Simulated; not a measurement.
# Cs2SeBr6, r2SCAN: a self-consistent calculation at fixed positions

Program: an electronic-structure code (development build), plane waves with its own PAW datasets. The cell is a slab in vacuum. It was generated, and needn't be a real material.

## Input

Lengths are in Å, energies in eV and positions fractional. Keys for the starting density, mixing and convergence are left out.

```yaml
crystal:
  lattice:
    - [7.328887, 0.0, 0.0]
    - [3.668862, 6.658884, 0.0]
    - [0.0, 0.0, 15.427288]
  atoms:
    - { symbol: Cs, position: [0.446471, 0.524167, 0.305234] }
    - { symbol: Cs, position: [0.821411, 0.853593, 0.105415] }
    - { symbol: Se, position: [0.151146, 0.182266, 0.21199] }
    - { symbol: Br, position: [0.45846, 0.992894, 0.305103] }
    - { symbol: Br, position: [0.340817, 0.276328, 0.102713] }
    - { symbol: Br, position: [0.827979, 0.289634, 0.111537] }
    - { symbol: Br, position: [0.002187, 0.978327, 0.279031] }
    - { symbol: Br, position: [0.936026, 0.505514, 0.29174] }
    - { symbol: Br, position: [0.279136, 0.842659, 0.110564] }
kpoints:
  mp_grid: { grid: [3, 3, 1], shift: [0.0, 0.0, 0.0] }
magnetization:
  spin_polarized: false
scf:
  occupations: { method: fermi_dirac }
  lower_state_search: "off"
hamiltonian:
  pseudopotentials: { kind: paw }
  xc: r2scan
basis:
  ecutwfc: 500
```

## Result

- Free energy: -33615.1837 eV per cell, -3735.0204 eV per atom (its zero depends on the PAW datasets)
- Energy extrapolated to zero smearing: -33615.1836 eV per cell
- Valence electrons: 76
- k-points at the start of the run: 5
- Spin: not polarised

Electrons near each atom are the smooth valence density's integral over a sphere (radii in Å: Cs 1.40, Se 1.40, Br 1.40). The spheres may overlap, only waves up to 11 Å⁻¹ are summed, and the values aren't ionic charges.

| Atom | Electrons |
|---|---|
| Cs 1 | 6.68 |
| Cs 2 | 6.70 |
| Se 3 | 14.81 |
| Br 4 | 6.09 |
| Br 5 | 6.08 |
| Br 6 | 6.08 |
| Br 7 | 6.13 |
| Br 8 | 6.07 |
| Br 9 | 6.06 |

Long-wave Fourier components of the smooth valence density, as its integral over the cell times exp(-iG·r), in electrons:

| h k l | d, Å | Re | Im |
|---|---|---|---|
| 0 0 1 | 15.427 | 18.2 | -60.9 |
| 0 0 2 | 7.714 | -28.9 | -18.2 |
| 0 1 0 | 6.659 | 10.1 | -11.9 |
| 1 1 0 | 6.423 | -4.45 | -12.4 |
| 1 0 0 | 6.419 | 9.01 | -12.6 |
| 0 1 1 | 6.114 | -5.22 | -12.6 |
| 0 1 -1 | 6.114 | 16.7 | 3.47 |
| 1 1 1 | 5.929 | -13.6 | 3.62 |
| 1 1 -1 | 5.929 | 11.7 | -5.12 |
| 1 0 1 | 5.926 | -7.53 | -10.3 |
| 1 0 -1 | 5.926 | 16.4 | 6.85 |
| 0 0 3 | 5.142 | -2.37 | 4.48 |
| 0 1 2 | 5.040 | -11.4 | 1.01 |
| 0 1 -2 | 5.040 | 3.81 | 16.5 |

This state isn't known to be the ground state.
